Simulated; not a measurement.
# SnIrPt, PBE: a self-consistent calculation at fixed positions

Program: an electronic-structure code (development build), plane waves with its own PAW datasets. The cell is a known structure type with other elements put in, then strained and with its atoms displaced. It was generated, and needn't be a real material.

## Input

Lengths are in Å, energies in eV and positions fractional. Keys for the starting density, mixing and convergence are left out.

```yaml
crystal:
  lattice:
    - [0.035618, 3.117328, 3.085539]
    - [3.105931, 0.035141, 3.086016]
    - [3.118468, 3.130342, 0.022604]
  atoms:
    - { symbol: Sn, position: [0.467441, 0.556712, 0.578549] }
    - { symbol: Ir, position: [0.938684, 0.97247, 0.018666] }
    - { symbol: Pt, position: [0.318975, 0.207638, 0.250029] }
kpoints:
  mp_grid: { grid: [5, 5, 5], shift: [0.5, 0.0, 0.5] }
magnetization:
  spin_polarized: false
scf:
  occupations: { method: fermi_dirac }
  lower_state_search: "off"
hamiltonian:
  pseudopotentials: { kind: paw }
  xc: pbe
basis:
  ecutwfc: 420
```

## Result

- Free energy: -30479.6310 eV per cell, -10159.8770 eV per atom (its zero depends on the PAW datasets)
- Energy extrapolated to zero smearing: -30479.5805 eV per cell
- Valence electrons: 49
- k-points at the start of the run: 63
- Spin: not polarised

Electrons near each atom are the smooth valence density's integral over a sphere (radii in Å: Sn 1.40, Ir 1.40, Pt 1.40). The spheres may overlap, only waves up to 11 Å⁻¹ are summed, and the values aren't ionic charges.

| Atom | Electrons |
|---|---|
| Sn 1 | 12.62 |
| Ir 2 | 16.23 |
| Pt 3 | 17.61 |

Long-wave Fourier components of the smooth valence density, as its integral over the cell times exp(-iG·r), in electrons:

| h k l | d, Å | Re | Im |
|---|---|---|---|
| 1 1 1 | 3.606 | 5.07 | 22.9 |
| 0 0 1 | 3.571 | 3.33 | -9.40 |
| 0 1 0 | 3.552 | 5.98 | -6.73 |
| 1 0 0 | 3.551 | -3.59 | -8.79 |
| 1 0 1 | 3.106 | 7.78 | 5.12 |
| 0 1 1 | 3.094 | 4.95 | -8.63 |
| 1 1 0 | 3.074 | 5.86 | 6.06 |
| 1 1 2 | 2.209 | 16.1 | -4.49 |
| 2 1 1 | 2.193 | 16.0 | -1.81 |
| 1 2 1 | 2.189 | 15.8 | -0.41 |
| 0 1 -1 | 2.177 | 19.0 | 4.59 |
| 1 -1 0 | 2.175 | 17.0 | -0.27 |
| 1 0 -1 | 2.173 | 16.9 | 3.83 |
| 2 1 2 | 1.883 | -2.30 | 2.64 |

This state isn't known to be the ground state.
